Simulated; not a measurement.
# NaO2Rh, PBEsol +U with spin-orbit coupling: a self-consistent calculation at fixed positions

Program: an electronic-structure code (development build), plane waves with its own PAW datasets. The cell is strained, with displaced atoms. It was generated, and needn't be a real material.

## Input

Lengths are in Å, energies in eV and positions fractional. Keys for the starting density, mixing and convergence are left out.

```yaml
crystal:
  lattice:
    - [3.022516, 0.033809, 0.044223]
    - [-1.481978, 2.774314, 0.021144]
    - [0.054385, -1.777338, 5.13922]
  atoms:
    - { symbol: Na, position: [0.052417, 0.04655, 0.004379] }
    - { symbol: O, position: [0.202564, 0.487488, 0.711844] }
    - { symbol: O, position: [0.714439, 0.488652, 0.262308] }
    - { symbol: Rh, position: [0.503662, 0.052858, 0.520222] }
kpoints:
  mp_grid: { grid: [7, 7, 4], shift: [0.0, 0.0, 0.0] }
magnetization:
  noncollinear: true
  spin_orbit: true
scf:
  occupations: { method: fermi_dirac }
hamiltonian:
  pseudopotentials: { kind: paw_fr }
  xc: pbesol
  hubbard:
    projectors: all-electron-ortho-atomic
    sites: [{ species: Rh, l: d, u_eff: 2.31 }]
basis:
  ecutwfc: 420
```

## Result

- Free energy: -8935.6817 eV per cell, -2233.9204 eV per atom (its zero depends on the PAW datasets)
- Energy extrapolated to zero smearing: -8935.6817 eV per cell
- Valence electrons: 38
- k-points at the start of the run: 99
- Spin: spinor wavefunctions, with every site's spin moment under 0.01 μB

Electrons near each atom are the smooth valence density's integral over a sphere (radii in Å: Na 1.40, O 0.95, Rh 1.40). The spheres may overlap, only waves up to 11 Å⁻¹ are summed, and the values aren't ionic charges.

| Atom | Electrons |
|---|---|
| Na 1 | 8.72 |
| O 2 | 5.65 |
| O 3 | 5.57 |
| Rh 4 | 16.37 |

Eigenvalues of the Hubbard occupation matrices (spin and orbital together):

- Rh 4 4d: 0.42 0.42 0.43 0.43 0.98 0.98 0.99 0.99 0.99 0.99

Long-wave Fourier components of the smooth valence density, as the integral over the cell of the density times exp(-iG·r), in electrons:

| h k l | d, Å | Re | Im |
|---|---|---|---|
| 0 0 1 | 5.165 | -7.91 | 1.38 |
| 0 1 -1 | 2.731 | -2.12 | 0.26 |
| 1 0 0 | 2.659 | -3.25 | -1.78 |
| 0 1 0 | 2.651 | 6.92 | -5.56 |
| 1 -1 0 | 2.592 | -2.88 | -3.11 |
| 0 0 2 | 2.582 | 7.67 | -3.90 |
| 1 0 -1 | 2.502 | 7.25 | -2.27 |
| 1 -1 1 | 2.501 | 7.63 | -0.78 |
| 1 0 1 | 2.247 | 19.5 | -0.95 |
| 0 1 -2 | 2.231 | 19.8 | -2.50 |
| 1 -1 -1 | 2.168 | 18.9 | 3.81 |
| 0 1 1 | 2.106 | -0.30 | 1.65 |
| 1 -1 2 | 2.017 | 0.44 | -0.18 |
| 1 0 -2 | 1.988 | 0.18 | -2.80 |

This state isn't known to be the ground state.
